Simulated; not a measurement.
# As2Pd, PBE with spin-orbit coupling: a self-consistent calculation at fixed positions

Program: an electronic-structure code (development build), plane waves with its own PAW datasets. The cell is a crystal's, with a point defect. It was generated, and needn't be a real material.

## Input

Lengths are in Å, energies in eV and positions fractional. Keys for the starting density, mixing and convergence are left out.

```yaml
crystal:
  lattice:
    - [4.147249, -0.010342, -0.032621]
    - [-0.010342, 4.047199, 0.05966]
    - [-0.028307, 0.05177, 3.460182]
  atoms:
    - { symbol: As, position: [0.068233, 0.980771, 0.04425] }
    - { symbol: Pd, position: [0.017011, 0.473079, 0.506353], spin: 1, spin_axis: [-0.00818, 0.01496, 0.99985] }
    - { symbol: As, position: [0.493374, 0.493235, 0.968317] }
kpoints:
  mp_grid: { grid: [4, 5, 5], shift: [0.0, 0.0, 0.0] }
magnetization:
  noncollinear: true
  spin_orbit: true
scf:
  occupations: { method: fermi_dirac, width: 0.1253 }
hamiltonian:
  pseudopotentials: { kind: paw_fr }
  xc: pbe
basis:
  ecutwfc: 420
```

## Result

- Free energy: -16687.3407 eV per cell, -5562.4469 eV per atom (its zero depends on the PAW datasets)
- Energy extrapolated to zero smearing: -16687.3083 eV per cell
- Valence electrons: 48
- k-points at the start of the run: 100
- Spin: spinor wavefunctions, with every site's spin moment under 0.01 μB

Electrons near each atom are the smooth valence density's integral over a sphere (radii in Å: As 1.40, Pd 1.40). The spheres may overlap, only waves up to 11 Å⁻¹ are summed, and the values aren't ionic charges.

| Atom | Electrons |
|---|---|
| As 1 | 13.97 |
| Pd 2 | 17.40 |
| As 3 | 13.95 |

Long-wave Fourier components of the smooth valence density, as the integral over the cell of the density times exp(-iG·r), in electrons:

| h k l | d, Å | Re | Im |
|---|---|---|---|
| 1 0 0 | 4.147 | 13.0 | -6.94 |
| 0 1 0 | 4.046 | -13.8 | -1.44 |
| 0 0 1 | 3.459 | 8.25 | -0.32 |
| 1 -1 0 | 2.903 | 7.20 | -2.00 |
| 1 1 0 | 2.889 | 7.72 | -2.81 |
| 1 0 -1 | 2.677 | -10.5 | 0.75 |
| 0 1 1 | 2.668 | 10.6 | -2.28 |
| 1 0 1 | 2.635 | -12.2 | -6.56 |
| 0 1 -1 | 2.591 | 9.38 | 7.01 |
| 1 -1 -1 | 2.260 | 24.1 | -5.82 |
| 1 1 1 | 2.228 | 22.8 | -2.00 |
| 1 1 -1 | 2.206 | 24.1 | -0.30 |
| 1 -1 1 | 2.189 | 20.9 | -6.84 |
| 2 0 0 | 2.073 | 19.8 | -6.62 |

This state isn't known to be the ground state.
